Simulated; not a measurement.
# Cu2CaS2, r2SCAN0: a self-consistent calculation at fixed positions

Program: an electronic-structure code (development build), plane waves with its own PAW datasets. The cell matches entry 4001658 of the Crystallography Open Database, at 0.966 times its volume per atom.

## Input

Lengths are in Å, energies in eV and positions fractional. Keys for the starting density, mixing and convergence are left out.

```yaml
crystal:
  lattice:
    - [3.89480426, 0.0, 0.0]
    - [-1.94740213, 3.37299934, 0.0]
    - [0.0, 0.0, 6.44817467]
  atoms:
    - { symbol: Cu, position: [0.3333, 0.6667, 0.37649], spin: 1.0 }
    - { symbol: Cu, position: [0.6667, 0.3333, 0.62351], spin: 1.0 }
    - { symbol: Ca, position: [0.0, 0.0, 0.0] }
    - { symbol: S, position: [0.3333, 0.6667, 0.7463] }
    - { symbol: S, position: [0.6667, 0.3333, 0.2537] }
kpoints:
  mp_grid: { grid: [3, 3, 2], shift: [0, 0, 0] }
magnetization:
  spin_polarized: true
scf:
  occupations: { method: fermi_dirac }
hamiltonian:
  pseudopotentials: { kind: paw }
  xc: r2scan0
basis:
  ecutwfc: 500
```

## Result

The hybrid ran on the mesh above. Its free energy and density were then corrected to a 5×5×3 mesh, by adding the change that an r2SCAN run showed between the two meshes.

- Free energy: -16896.7912 eV per cell, -3379.3582 eV per atom (its zero depends on the PAW datasets)
- Valence electrons: 60
- k-points at the start of the run: 8
- Spin: collinear, with every site's spin moment under 0.01 μB

Electrons near each atom are the smooth valence density's integral over a sphere (radii in Å: Cu 1.40, Ca 1.40, S 1.32). The spheres may overlap, only waves up to 11 Å⁻¹ are summed, and the values aren't ionic charges.

| Atom | Electrons |
|---|---|
| Cu 1 | 18.71 |
| Cu 2 | 18.71 |
| Ca 3 | 8.44 |
| S 4 | 5.57 |
| S 5 | 5.57 |

Long-wave Fourier components of the smooth valence density, as its integral over the cell times exp(-iG·r), in electrons:

| h k l | d, Å | Re | Im |
|---|---|---|---|
| 0 0 1 | 6.448 | -17.2 | 0.00 |
| 1 -1 0 | 3.373 | -12.4 | 0.00 |
| 0 1 0 | 3.373 | -12.4 | 0.00 |
| 1 0 0 | 3.373 | -12.4 | 0.00 |
| 0 0 2 | 3.224 | 0.49 | 0.00 |
| 1 -1 1 | 2.989 | 29.2 | 0.00 |
| 1 -1 -1 | 2.989 | 2.88 | 0.00 |
| 0 1 1 | 2.989 | 29.2 | 0.00 |
| 0 1 -1 | 2.989 | 2.86 | 0.00 |
| 1 0 1 | 2.989 | 2.86 | 0.00 |
| 1 0 -1 | 2.989 | 29.2 | 0.00 |
| 1 -1 2 | 2.331 | -16.5 | 0.00 |
| 1 -1 -2 | 2.331 | 27.8 | 0.00 |
| 0 1 2 | 2.331 | -16.5 | 0.00 |

This state isn't known to be the ground state.
